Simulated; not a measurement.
# F6TlCs3, PBE: a self-consistent calculation at fixed positions

Program: an electronic-structure code (development build), plane waves with its own PAW datasets. The cell is strained, with displaced atoms. It was generated, and needn't be a real material.

## Input

Lengths are in Å, energies in eV and positions fractional. Keys for the starting density, mixing and convergence are left out.

```yaml
crystal:
  lattice:
    - [0.067469, 6.78359, 0.094591]
    - [6.871578, 0.067469, 0.146047]
    - [3.365849, 3.358382, -4.536786]
  atoms:
    - { symbol: F, position: [0.01383, 0.281273, 0.9988] }
    - { symbol: F, position: [0.329918, 0.064484, 0.983359] }
    - { symbol: F, position: [0.021613, 0.701473, 0.998967] }
    - { symbol: F, position: [0.734544, 9.2e-05, 0.958337] }
    - { symbol: Tl, position: [0.011092, 0.012021, 0.992309] }
    - { symbol: F, position: [0.212479, 0.216833, 0.581434] }
    - { symbol: F, position: [0.784455, 0.813625, 0.398855] }
    - { symbol: Cs, position: [0.474461, 0.528942, 0.980687] }
    - { symbol: Cs, position: [0.763084, 0.232866, 0.492863] }
    - { symbol: Cs, position: [0.204473, 0.753591, 0.503373] }
kpoints:
  mp_grid: { grid: [3, 3, 4], shift: [0.5, 0.0, 0.0] }
magnetization:
  spin_polarized: false
scf:
  occupations: { method: fermi_dirac }
  lower_state_search: "off"
hamiltonian:
  pseudopotentials: { kind: paw }
  xc: pbe
basis:
  ecutwfc: 420
```

## Result

- Free energy: -33310.0744 eV per cell, -3331.0074 eV per atom (its zero depends on the PAW datasets)
- Energy extrapolated to zero smearing: -33310.0744 eV per cell
- Valence electrons: 82
- k-points at the start of the run: 19
- Spin: not polarised

Electrons near each atom are the smooth valence density's integral over a sphere (radii in Å: F 0.96, Tl 1.40, Cs 1.40). The spheres may overlap, only waves up to 11 Å⁻¹ are summed, and the values aren't ionic charges.

| Atom | Electrons |
|---|---|
| F 1 | 6.83 |
| F 2 | 6.73 |
| F 3 | 6.72 |
| F 4 | 6.76 |
| Tl 5 | 12.29 |
| F 6 | 6.78 |
| F 7 | 6.79 |
| Cs 8 | 6.70 |
| Cs 9 | 6.76 |
| Cs 10 | 6.74 |

Long-wave Fourier components of the smooth valence density, as its integral over the cell times exp(-iG·r), in electrons:

| h k l | d, Å | Re | Im |
|---|---|---|---|
| 0 1 0 | 5.642 | 18.5 | -2.84 |
| 1 0 0 | 5.554 | 18.8 | -2.14 |
| 0 1 1 | 5.414 | 16.0 | -0.48 |
| 1 0 1 | 5.409 | 15.3 | -3.14 |
| 1 1 1 | 4.870 | 7.06 | -0.71 |
| 1 -1 0 | 4.780 | 12.1 | 3.21 |
| 0 0 1 | 4.652 | 18.8 | 2.75 |
| 1 1 0 | 3.452 | 1.05 | 3.20 |
| 0 2 1 | 3.433 | 30.7 | -5.99 |
| 2 0 1 | 3.390 | 32.2 | 2.87 |
| 1 -1 1 | 3.351 | 3.73 | 1.13 |
| 1 -1 -1 | 3.317 | 4.45 | 0.90 |
| 1 1 2 | 3.283 | -1.21 | 1.68 |
| 1 2 1 | 2.975 | -10.2 | 1.96 |

This state isn't known to be the ground state.
